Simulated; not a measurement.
# Mn2, PBE: a self-consistent calculation at fixed positions

Program: an electronic-structure code (development build), plane waves with its own PAW datasets. The cell is a known structure type with other elements put in, at an estimated volume. It was generated, and needn't be a real material.

## Input

Lengths are in Å, energies in eV and positions fractional. Keys for the starting density, mixing and convergence are left out.

```yaml
crystal:
  lattice:
    - [1.231446, 2.132927, 0.0]
    - [-1.231446, 2.132927, 0.0]
    - [0.0, 0.0, 4.64471]
  atoms:
    - { symbol: Mn, position: [0.33333, 0.33334, 0.25] }
    - { symbol: Mn, position: [0.66666, 0.66667, 0.75] }
kpoints:
  mp_grid: { grid: [8, 8, 4], shift: [0.0, 0.0, 0.0] }
magnetization:
  spin_polarized: false
scf:
  occupations: { method: tetrahedron }
  lower_state_search: "off"
hamiltonian:
  pseudopotentials: { kind: paw }
  xc: pbe
basis:
  ecutwfc: 420
```

## Result

- Free energy: -7796.9861 eV per cell, -3898.4930 eV per atom (its zero depends on the PAW datasets)
- Valence electrons: 30
- k-points at the start of the run: 30
- Spin: not polarised

Electrons near each atom are the smooth valence density's integral over a sphere (radii in Å: Mn 1.40). The spheres may overlap, only waves up to 11 Å⁻¹ are summed, and the values aren't ionic charges.

| Atom | Electrons |
|---|---|
| Mn 1 | 14.88 |
| Mn 2 | 14.88 |

Long-wave Fourier components of the smooth valence density, as its integral over the cell times exp(-iG·r), in electrons:

| h k l | d, Å | Re | Im |
|---|---|---|---|
| 0 0 2 | 2.322 | -17.2 | 0.00 |
| 0 1 0 | 2.133 | -7.88 | 0.00 |
| 1 0 0 | 2.133 | -7.88 | 0.00 |
| 1 1 0 | 2.133 | -7.88 | 0.00 |
| 0 1 1 | 1.938 | -12.4 | 0.00 |
| 0 1 -1 | 1.938 | 12.4 | 0.00 |
| 1 0 1 | 1.938 | -12.4 | 0.00 |
| 1 0 -1 | 1.938 | 12.4 | 0.00 |
| 1 1 1 | 1.938 | 12.4 | 0.00 |
| 1 1 -1 | 1.938 | -12.4 | 0.00 |
| 0 1 2 | 1.571 | 5.54 | 0.00 |
| 0 1 -2 | 1.571 | 5.54 | 0.00 |
| 1 0 2 | 1.571 | 5.54 | 0.00 |
| 1 0 -2 | 1.571 | 5.54 | 0.00 |

This state isn't known to be the ground state.
